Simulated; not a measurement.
# N2C8Br4Re2, PBE: a self-consistent calculation at fixed positions

Program: an electronic-structure code (development build), plane waves with its own PAW datasets. The cell is a known structure type with other elements put in, then strained and with its atoms displaced. It was generated, and needn't be a real material.

## Input

Lengths are in Å, energies in eV and positions fractional. Keys for the starting density, mixing and convergence are left out.

```yaml
crystal:
  lattice:
    - [-0.000778, 6.531401, -0.011448]
    - [7.02001, -3.2665, 0.092487]
    - [-2.178992, 3.279563, -7.935015]
  atoms:
    - { symbol: "N", position: [0.87459, 0.881887, 0.114463] }
    - { symbol: "N", position: [0.103565, 0.125016, 0.880312] }
    - { symbol: C, position: [0.82939, 0.999579, 0.309536] }
    - { symbol: C, position: [0.169498, 0.9852, 0.693538] }
    - { symbol: C, position: [0.757796, 0.658241, 0.127578] }
    - { symbol: C, position: [0.227886, 0.361843, 0.893071] }
    - { symbol: C, position: [0.73583, 0.890384, 0.034452] }
    - { symbol: C, position: [0.884646, 0.11674, 0.977367] }
    - { symbol: C, position: [0.241526, 0.115798, 0.980508] }
    - { symbol: C, position: [0.115357, 0.91013, 0.014212] }
    - { symbol: Br, position: [0.155761, 0.635668, 0.306909] }
    - { symbol: Br, position: [0.856166, 0.388183, 0.682798] }
    - { symbol: Re, position: [0.26378, 0.489973, 0.503498], spin: 2.0 }
    - { symbol: Re, position: [0.735351, 0.503435, 0.504354], spin: 2.0 }
    - { symbol: Br, position: [0.455121, 0.263607, 0.344637] }
    - { symbol: Br, position: [0.552066, 0.766657, 0.66764] }
kpoints:
  mp_grid: { grid: [3, 3, 3], shift: [0.5, 0.5, 0.5] }
magnetization:
  spin_polarized: true
scf:
  occupations: { method: fermi_dirac, width: 0.0324 }
hamiltonian:
  pseudopotentials: { kind: paw }
  xc: pbe
basis:
  ecutwfc: 420
```

## Result

- Free energy: -35603.9418 eV per cell, -2225.2464 eV per atom (its zero depends on the PAW datasets)
- Energy extrapolated to zero smearing: -35603.9270 eV per cell
- Valence electrons: 100
- k-points at the start of the run: 14
- Spin: collinear
- Total spin moment of the cell: about -0.4 μB

Electrons near each atom are the smooth valence density's integral over a sphere (radii in Å: N 1.02, C 1.06, Br 1.40, Re 1.40). The spheres may overlap, only waves up to 11 Å⁻¹ are summed, and the values aren't ionic charges. The spin moments are the program's own, from other spheres that don't overlap.

| Atom | Electrons | Spin moment, μB |
|---|---|---|
| N 1 | 5.59 | 0.00 |
| N 2 | 5.51 | 0.00 |
| C 3 | 3.29 | -0.39 |
| C 4 | 3.26 | -0.42 |
| C 5 | 3.26 | 0.37 |
| C 6 | 3.19 | 0.35 |
| C 7 | 3.90 | -0.02 |
| C 8 | 3.96 | -0.04 |
| C 9 | 3.83 | -0.01 |
| C 10 | 3.94 | -0.07 |
| Br 11 | 5.96 | -0.01 |
| Br 12 | 6.09 | 0.00 |
| Re 13 | 13.44 | 1.53 |
| Re 14 | 13.37 | -1.47 |
| Br 15 | 6.32 | 0.01 |
| Br 16 | 6.10 | 0.01 |

Long-wave Fourier components of the smooth valence density, as the integral over the cell of the density times exp(-iG·r), in electrons:

| h k l | d, Å | Re | Im |
|---|---|---|---|
| 0 0 1 | 7.902 | -13.8 | 0.35 |
| 0 1 0 | 6.746 | -13.9 | 0.04 |
| 0 1 -1 | 6.019 | 31.2 | 0.43 |
| 1 -1 1 | 5.746 | 9.05 | 0.89 |
| 1 0 0 | 5.736 | 8.97 | 0.47 |
| 1 0 1 | 5.311 | 17.4 | 0.48 |
| 1 -1 0 | 5.298 | 17.4 | 1.49 |
| 0 1 1 | 4.546 | 39.5 | -0.24 |
| 1 -1 2 | 4.189 | 10.2 | 0.72 |
| 1 0 -1 | 4.175 | 8.21 | -0.69 |
| 0 0 2 | 3.951 | 19.5 | -1.29 |
| 0 1 -2 | 3.914 | -26.6 | -3.19 |
| 1 -2 1 | 3.805 | 5.38 | -1.29 |
| 1 1 0 | 3.804 | 0.51 | -0.23 |

A later search on this cell and these settings reached a state 2.3 meV per atom lower, so the state above isn't the ground state.
